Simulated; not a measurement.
# Th2H4, PBE: a self-consistent calculation at fixed positions

Program: an electronic-structure code (development build), plane waves with its own PAW datasets. The cell is a known structure type with other elements put in, then strained and with its atoms displaced. It was generated, and needn't be a real material.

## Input

Lengths are in Å, energies in eV and positions fractional. Keys for the starting density, mixing and convergence are left out.

```yaml
crystal:
  lattice:
    - [0.041627, 3.655318, -0.010289]
    - [3.625006, 0.041627, -0.063289]
    - [1.942854, 1.866279, -6.637314]
  atoms:
    - { symbol: Th, position: [0.999027, 0.978623, 0.005406] }
    - { symbol: Th, position: [0.745599, 0.243533, 0.508287] }
    - { symbol: H, position: [0.417565, 0.376546, 0.183916] }
    - { symbol: H, position: [0.165375, 0.665769, 0.667883] }
    - { symbol: H, position: [0.29223, 0.842757, 0.322917] }
    - { symbol: H, position: [0.559998, 0.591586, 0.837086] }
kpoints:
  mp_grid: { grid: [5, 5, 3], shift: [0.5, 0.5, 0.0] }
magnetization:
  spin_polarized: false
scf:
  occupations: { method: fermi_dirac, width: 0.0319 }
  lower_state_search: "off"
hamiltonian:
  pseudopotentials: { kind: paw }
  xc: pbe
basis:
  ecutwfc: 420
```

## Result

- Free energy: -26530.3769 eV per cell, -4421.7295 eV per atom (its zero depends on the PAW datasets)
- Energy extrapolated to zero smearing: -26530.3710 eV per cell
- Valence electrons: 28
- k-points at the start of the run: 38
- Spin: not polarised

Electrons near each atom are the smooth valence density's integral over a sphere (radii in Å: Th 1.40, H 0.66). The spheres may overlap, only waves up to 11 Å⁻¹ are summed, and the values aren't ionic charges.

| Atom | Electrons |
|---|---|
| Th 1 | 8.49 |
| Th 2 | 8.49 |
| H 3 | 0.57 |
| H 4 | 0.57 |
| H 5 | 0.57 |
| H 6 | 0.57 |

Long-wave Fourier components of the smooth valence density, as its integral over the cell times exp(-iG·r), in electrons:

| h k l | d, Å | Re | Im |
|---|---|---|---|
| 0 0 1 | 6.598 | 0.00 | 0.09 |
| 1 0 1 | 3.526 | 3.51 | -4.06 |
| 0 1 1 | 3.524 | 3.69 | 4.20 |
| 1 0 0 | 3.518 | 3.73 | 3.57 |
| 0 1 0 | 3.464 | 3.93 | -3.06 |
| 0 0 2 | 3.299 | 7.33 | -0.72 |
| 0 1 2 | 2.844 | 2.97 | -3.11 |
| 1 0 2 | 2.818 | 3.62 | 3.24 |
| 1 0 -1 | 2.804 | 3.35 | -2.91 |
| 0 1 -1 | 2.751 | 2.96 | 3.64 |
| 1 1 1 | 2.603 | 0.00 | 0.17 |
| 1 -1 0 | 2.544 | -0.03 | -0.51 |
| 1 1 2 | 2.444 | 5.39 | 0.17 |
| 1 1 0 | 2.398 | 5.32 | 0.59 |

This state isn't known to be the ground state.
